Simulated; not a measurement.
# Cs2KF6V, a composed functional +U: a self-consistent calculation at fixed positions

Program: an electronic-structure code (development build), plane waves with its own PAW datasets. The cell is a known structure type with other elements put in, then strained and with its atoms displaced. It was generated, and needn't be a real material.

## Input

Lengths are in Å, energies in eV and positions fractional. Keys for the starting density, mixing and convergence are left out.

```yaml
crystal:
  lattice:
    - [0.056353, 4.277141, 4.507665]
    - [4.583177, 0.032365, 4.531652]
    - [4.531789, 4.24974, 0.083753]
  atoms:
    - { symbol: Cs, position: [0.245734, 0.250336, 0.251201] }
    - { symbol: Cs, position: [0.755174, 0.746347, 0.745557] }
    - { symbol: K, position: [0.485425, 0.510229, 0.495487] }
    - { symbol: F, position: [0.787143, 0.219165, 0.211585] }
    - { symbol: F, position: [0.225101, 0.778553, 0.212239] }
    - { symbol: F, position: [0.221475, 0.786114, 0.77246] }
    - { symbol: F, position: [0.777829, 0.224419, 0.781382] }
    - { symbol: F, position: [0.226516, 0.21933, 0.787868] }
    - { symbol: F, position: [0.777442, 0.782214, 0.219195] }
    - { symbol: V, position: [0.006546, 0.996469, 0.000879] }
kpoints:
  mp_grid: { grid: [4, 4, 4], shift: [0.0, 0.5, 0.0] }
magnetization:
  spin_polarized: false
scf:
  occupations: { method: fermi_dirac }
  lower_state_search: "off"
hamiltonian:
  pseudopotentials: { kind: paw }
  xc: { exchange: r2scan, correlation: pbesol }
  hubbard:
    projectors: all-electron-ortho-atomic
    sites: [{ species: V, l: d, u_eff: 4.83 }]
basis:
  ecutwfc: 500
```

## Result

- Free energy: -20736.9242 eV per cell, -2073.6924 eV per atom (its zero depends on the PAW datasets)
- Energy extrapolated to zero smearing: -20736.9242 eV per cell
- Valence electrons: 82
- k-points at the start of the run: 32
- Spin: not polarised

Electrons near each atom are the smooth valence density's integral over a sphere (radii in Å: Cs 1.40, K 1.40, F 0.96, V 1.40). The spheres may overlap, only waves up to 11 Å⁻¹ are summed, and the values aren't ionic charges.

| Atom | Electrons |
|---|---|
| Cs 1 | 6.71 |
| Cs 2 | 6.71 |
| K 3 | 7.96 |
| F 4 | 6.78 |
| F 5 | 6.82 |
| F 6 | 6.78 |
| F 7 | 6.79 |
| F 8 | 6.78 |
| F 9 | 6.78 |
| V 10 | 12.94 |

Eigenvalues of the Hubbard occupation matrices (for one spin):

- V 10 3d: 0.08 0.08 0.14 0.21 0.99

Long-wave Fourier components of the smooth valence density, as its integral over the cell times exp(-iG·r), in electrons:

| h k l | d, Å | Re | Im |
|---|---|---|---|
| 1 1 1 | 5.160 | 10.7 | -0.67 |
| 0 1 0 | 5.108 | 10.9 | 0.58 |
| 1 0 0 | 5.078 | 10.8 | -1.16 |
| 0 0 1 | 5.034 | 11.4 | -0.11 |
| 0 1 1 | 4.528 | 19.9 | -0.90 |
| 1 1 0 | 4.476 | 19.7 | -0.68 |
| 1 0 1 | 4.247 | 20.0 | -0.03 |
| 1 2 1 | 3.222 | 10.7 | 0.62 |
| 1 0 -1 | 3.146 | 10.4 | 0.33 |
| 2 1 1 | 3.102 | 9.96 | 0.72 |
| 1 1 2 | 3.099 | 10.4 | -1.15 |
| 1 -1 0 | 3.096 | 10.2 | 0.21 |
| 0 1 -1 | 3.060 | 10.1 | -0.87 |
| 1 2 2 | 2.733 | 0.82 | -0.45 |

This state isn't known to be the ground state.
